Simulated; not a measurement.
# LuSe, r2SCAN: a self-consistent calculation at fixed positions

Program: an electronic-structure code (development build), plane waves with its own PAW datasets. The cell is a known structure type with other elements put in, then strained and with its atoms displaced. It was generated, and needn't be a real material.

## Input

Lengths are in Å, energies in eV and positions fractional. Keys for the starting density, mixing and convergence are left out.

```yaml
crystal:
  lattice:
    - [0.012865, 2.934703, 2.937251]
    - [2.951294, 0.005218, 2.944898]
    - [2.954446, 2.945503, 0.002066]
  atoms:
    - { symbol: Lu, position: [0.014034, 0.010501, 0.981841] }
    - { symbol: Se, position: [0.494642, 0.521501, 0.498331] }
kpoints:
  mp_grid: { grid: [5, 5, 5], shift: [0.0, 0.0, 0.5] }
magnetization:
  spin_polarized: false
scf:
  occupations: { method: fermi_dirac }
  lower_state_search: "off"
hamiltonian:
  pseudopotentials: { kind: paw }
  xc: r2scan
basis:
  ecutwfc: 500
```

## Result

- Free energy: -20225.1369 eV per cell, -10112.5684 eV per atom (its zero depends on the PAW datasets)
- Energy extrapolated to zero smearing: -20225.1169 eV per cell
- Valence electrons: 41
- k-points at the start of the run: 63
- Spin: not polarised

Electrons near each atom are the smooth valence density's integral over a sphere (radii in Å: Lu 1.40, Se 1.40). The spheres may overlap, only waves up to 11 Å⁻¹ are summed, and the values aren't ionic charges.

| Atom | Electrons |
|---|---|
| Lu 1 | 22.79 |
| Se 2 | 15.18 |

Long-wave Fourier components of the smooth valence density, as its integral over the cell times exp(-iG·r), in electrons:

| h k l | d, Å | Re | Im |
|---|---|---|---|
| 1 1 1 | 3.404 | 6.58 | 0.34 |
| 0 0 1 | 3.401 | 6.43 | 1.98 |
| 0 1 0 | 3.396 | 6.61 | 0.39 |
| 1 0 0 | 3.384 | 6.46 | -2.02 |
| 0 1 1 | 2.946 | 27.6 | -0.51 |
| 1 1 0 | 2.940 | 27.4 | -3.69 |
| 1 0 1 | 2.938 | 27.7 | 0.91 |
| 1 1 2 | 2.086 | 21.2 | 0.32 |
| 1 2 1 | 2.085 | 20.9 | -3.20 |
| 0 1 -1 | 2.080 | 20.9 | -3.51 |
| 1 0 -1 | 2.078 | 20.9 | -2.43 |
| 2 1 1 | 2.076 | 21.0 | -2.13 |
| 1 -1 0 | 2.075 | 21.0 | 1.07 |
| 1 2 2 | 1.780 | 4.39 | 1.53 |

This state isn't known to be the ground state.
